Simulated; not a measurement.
# B2Pu, a composed functional: a self-consistent calculation at fixed positions

Program: an electronic-structure code (development build), plane waves with its own PAW datasets. The cell is a known structure type with other elements put in, at an estimated volume. It was generated, and needn't be a real material.

## Input

Lengths are in Å, energies in eV and positions fractional. Keys for the starting density, mixing and convergence are left out.

```yaml
crystal:
  lattice:
    - [1.629592, 2.822536, 0.0]
    - [-1.629592, 2.822536, 0.0]
    - [0.0, 0.0, 4.093288]
  atoms:
    - { symbol: B, position: [0.3333, 0.3334, 0.5] }
    - { symbol: B, position: [0.6666, 0.6667, 0.5] }
    - { symbol: Pu, position: [0.0, 0.0, 0.0] }
kpoints:
  mp_grid: { grid: [4, 4, 3], shift: [0, 0, 0] }
magnetization:
  spin_polarized: false
scf:
  occupations: { method: cold, width: 0.1178 }
hamiltonian:
  pseudopotentials: { kind: paw }
  xc:
    exchange: pbe
    correlation: pbe
    exx: { coeff: 0.359, omega: 0.297 }
basis:
  ecutwfc: 420
```

## Result

The hybrid ran on the mesh above. Its free energy and density were then corrected to a 6×6×5 mesh, by adding the change that a PBE run showed between the two meshes.

- Free energy: -15379.3914 eV per cell, -5126.4638 eV per atom (its zero depends on the PAW datasets)
- Valence electrons: 22
- Spin: not polarised

Electrons near each atom are the smooth valence density's integral over a sphere (radii in Å: B 1.15, Pu 1.40). The spheres may overlap, only waves up to 11 Å⁻¹ are summed, and the values aren't ionic charges.

| Atom | Electrons |
|---|---|
| B 1 | 2.99 |
| B 2 | 2.99 |
| Pu 3 | 13.24 |

Long-wave Fourier components of the smooth valence density, as the integral over the cell of the density times exp(-iG·r), in electrons:

| h k l | d, Å | Re | Im |
|---|---|---|---|
| 0 0 1 | 4.093 | 6.20 | 0.00 |
| 0 1 0 | 2.822 | 5.31 | 0.00 |
| 1 0 0 | 2.822 | 5.29 | 0.00 |
| 1 1 0 | 2.822 | 5.32 | 0.00 |
| 1 0 1 | 2.324 | 5.53 | 0.00 |
| 1 0 -1 | 2.324 | 5.53 | 0.00 |
| 0 1 1 | 2.324 | 5.51 | 0.00 |
| 0 1 -1 | 2.324 | 5.53 | 0.00 |
| 1 1 1 | 2.324 | 5.51 | 0.00 |
| 1 1 -1 | 2.324 | 5.53 | 0.00 |
| 0 0 2 | 2.047 | 4.52 | 0.00 |
| 1 0 2 | 1.657 | 1.69 | 0.00 |
| 1 0 -2 | 1.657 | 1.69 | 0.00 |
| 0 1 2 | 1.657 | 1.59 | 0.00 |

A later search on this cell and these settings reached a lower state, so the state above isn't the ground state.
